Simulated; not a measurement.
# Cl2Se8O4Li2, r2SCAN: a self-consistent calculation at fixed positions

Program: an electronic-structure code (development build), plane waves with its own PAW datasets. The cell is a known structure type with other elements put in, then strained and with its atoms displaced. It was generated, and needn't be a real material.

## Input

Lengths are in Å, energies in eV and positions fractional. Keys for the starting density, mixing and convergence are left out.

```yaml
crystal:
  lattice:
    - [6.018391, -0.071913, -0.132974]
    - [-0.071913, 5.893473, 0.060805]
    - [-0.249801, 0.114226, 11.123819]
  atoms:
    - { symbol: Cl, position: [0.998242, 0.505487, 0.768169] }
    - { symbol: Cl, position: [0.513683, 0.004937, 0.229091] }
    - { symbol: Se, position: [0.238799, 0.270703, 0.248786] }
    - { symbol: Se, position: [0.261495, 0.796557, 0.754978] }
    - { symbol: Se, position: [0.777364, 0.732884, 0.242936] }
    - { symbol: Se, position: [0.716881, 0.221342, 0.737316] }
    - { symbol: Se, position: [0.190323, 0.316668, 0.594512] }
    - { symbol: Se, position: [0.333815, 0.79463, 0.412589] }
    - { symbol: Se, position: [0.809401, 0.696065, 0.593567] }
    - { symbol: Se, position: [0.69359, 0.196053, 0.389668] }
    - { symbol: O, position: [0.19547, 0.306009, 0.894718] }
    - { symbol: O, position: [0.317614, 0.798788, 0.101056] }
    - { symbol: O, position: [0.80401, 0.701617, 0.896706] }
    - { symbol: O, position: [0.715054, 0.17014, 0.109915] }
    - { symbol: Li, position: [0.008274, 0.504729, 0.416329] }
    - { symbol: Li, position: [0.499533, 0.99097, 0.587228] }
kpoints:
  mp_grid: { grid: [3, 3, 2], shift: [0.0, 0.5, 0.5] }
magnetization:
  spin_polarized: false
scf:
  occupations: { method: methfessel_paxton, width: 0.0103 }
  lower_state_search: "off"
hamiltonian:
  pseudopotentials: { kind: paw }
  xc: r2scan
basis:
  ecutwfc: 500
```

## Result

- Free energy: -48645.1944 eV per cell, -3040.3246 eV per atom (its zero depends on the PAW datasets)
- Energy extrapolated to zero smearing: -48645.1943 eV per cell
- Valence electrons: 172
- k-points at the start of the run: 9
- Spin: not polarised

Electrons near each atom are the smooth valence density's integral over a sphere (radii in Å: Cl 1.28, Se 1.40, O 0.95, Li 1.40). The spheres may overlap, only waves up to 11 Å⁻¹ are summed, and the values aren't ionic charges.

| Atom | Electrons |
|---|---|
| Cl 1 | 6.17 |
| Cl 2 | 6.29 |
| Se 3 | 14.65 |
| Se 4 | 14.64 |
| Se 5 | 14.66 |
| Se 6 | 14.65 |
| Se 7 | 14.70 |
| Se 8 | 14.73 |
| Se 9 | 14.74 |
| Se 10 | 14.77 |
| O 11 | 5.21 |
| O 12 | 5.20 |
| O 13 | 5.17 |
| O 14 | 5.23 |
| Li 15 | 2.86 |
| Li 16 | 2.93 |

Long-wave Fourier components of the smooth valence density, as its integral over the cell times exp(-iG·r), in electrons:

| h k l | d, Å | Re | Im |
|---|---|---|---|
| 0 0 1 | 11.114 | -35.0 | -0.74 |
| 1 0 0 | 6.013 | -2.00 | 1.36 |
| 0 1 0 | 5.891 | 2.18 | 1.13 |
| 0 0 2 | 5.557 | -38.4 | -2.72 |
| 1 0 -1 | 5.389 | -1.43 | -18.2 |
| 0 1 1 | 5.248 | 0.67 | -13.1 |
| 1 0 1 | 5.193 | 4.56 | 17.0 |
| 0 1 -1 | 5.163 | 3.68 | 14.4 |
| 1 -1 0 | 4.258 | -22.5 | 2.02 |
| 1 0 -2 | 4.174 | -2.05 | 3.28 |
| 1 1 0 | 4.160 | -24.4 | 2.65 |
| 0 1 2 | 4.083 | -4.43 | 7.80 |
| 1 -1 -1 | 4.038 | 2.60 | 11.9 |
| 0 1 -2 | 4.003 | -3.59 | 1.51 |

This state isn't known to be the ground state.
